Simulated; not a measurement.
# Ir2Cs4F12, r2SCAN: a self-consistent calculation at fixed positions

Program: an electronic-structure code (development build), plane waves with its own PAW datasets. The cell is strained, with displaced atoms. It was generated, and needn't be a real material.

## Input

Lengths are in Å, energies in eV and positions fractional. Keys for the starting density, mixing and convergence are left out.

```yaml
crystal:
  lattice:
    - [6.316287, 0.122703, -0.049227]
    - [-3.091377, 5.426869, 5.153033]
    - [3.012381, -5.194173, 4.852645]
  atoms:
    - { symbol: Ir, position: [0.004287, 0.247675, 0.24324] }
    - { symbol: Ir, position: [0.99023, 0.747833, 0.748703] }
    - { symbol: Cs, position: [0.664082, 0.770061, 0.433614] }
    - { symbol: Cs, position: [0.669617, 0.265941, 0.933417] }
    - { symbol: Cs, position: [0.341611, 0.731851, 0.059636] }
    - { symbol: Cs, position: [0.32789, 0.236449, 0.572808] }
    - { symbol: F, position: [0.149434, 0.795701, 0.495175] }
    - { symbol: F, position: [0.146415, 0.291756, 0.995653] }
    - { symbol: F, position: [0.705485, 0.073789, 0.214698] }
    - { symbol: F, position: [0.694911, 0.567435, 0.715137] }
    - { symbol: F, position: [0.1486, 0.067007, 0.224113] }
    - { symbol: F, position: [0.145779, 0.564984, 0.72713] }
    - { symbol: F, position: [0.291014, 0.431452, 0.281766] }
    - { symbol: F, position: [0.30257, 0.928102, 0.779754] }
    - { symbol: F, position: [0.856623, 0.709676, 0.008222] }
    - { symbol: F, position: [0.843118, 0.207855, 0.513673] }
    - { symbol: F, position: [0.843264, 0.425536, 0.281908] }
    - { symbol: F, position: [0.850794, 0.928727, 0.782198] }
kpoints:
  mp_grid: { grid: [3, 3, 3], shift: [0.0, 0.0, 0.0] }
magnetization:
  spin_polarized: false
scf:
  occupations: { method: fermi_dirac, width: 0.0973 }
  lower_state_search: "off"
hamiltonian:
  pseudopotentials: { kind: paw }
  xc: r2scan
basis:
  ecutwfc: 500
```

## Result

- Free energy: -56366.7066 eV per cell, -3131.4837 eV per atom (its zero depends on the PAW datasets)
- Energy extrapolated to zero smearing: -56366.4592 eV per cell
- Valence electrons: 154
- k-points at the start of the run: 14
- Spin: not polarised

Electrons near each atom are the smooth valence density's integral over a sphere (radii in Å: Ir 1.40, Cs 1.40, F 0.96). The spheres may overlap, only waves up to 11 Å⁻¹ are summed, and the values aren't ionic charges.

| Atom | Electrons |
|---|---|
| Ir 1 | 16.60 |
| Ir 2 | 16.52 |
| Cs 3 | 6.69 |
| Cs 4 | 6.69 |
| Cs 5 | 6.69 |
| Cs 6 | 6.69 |
| F 7 | 6.77 |
| F 8 | 6.80 |
| F 9 | 6.74 |
| F 10 | 6.73 |
| F 11 | 6.73 |
| F 12 | 6.71 |
| F 13 | 6.74 |
| F 14 | 6.70 |
| F 15 | 6.76 |
| F 16 | 6.72 |
| F 17 | 6.72 |
| F 18 | 6.75 |

Long-wave Fourier components of the smooth valence density, as the integral over the cell of the density times exp(-iG·r), in electrons:

| h k l | d, Å | Re | Im |
|---|---|---|---|
| 0 1 0 | 7.492 | 0.07 | -0.38 |
| 0 0 1 | 7.148 | 0.79 | 0.83 |
| 1 0 0 | 5.537 | 38.6 | 0.86 |
| 1 -1 0 | 5.379 | 0.75 | 0.87 |
| 0 1 -1 | 5.364 | 38.3 | 0.19 |
| 1 -1 1 | 5.348 | 37.4 | 1.21 |
| 1 0 1 | 5.296 | -0.01 | -0.51 |
| 0 1 1 | 4.998 | -38.0 | -0.96 |
| 1 1 0 | 3.884 | -0.24 | -0.27 |
| 1 0 -1 | 3.815 | 1.51 | 0.27 |
| 1 -2 1 | 3.782 | 0.18 | -0.36 |
| 0 2 0 | 3.746 | -29.7 | 0.52 |
| 1 1 1 | 3.728 | -31.8 | -0.80 |
| 1 -2 0 | 3.723 | -31.7 | -1.05 |

This state isn't known to be the ground state.
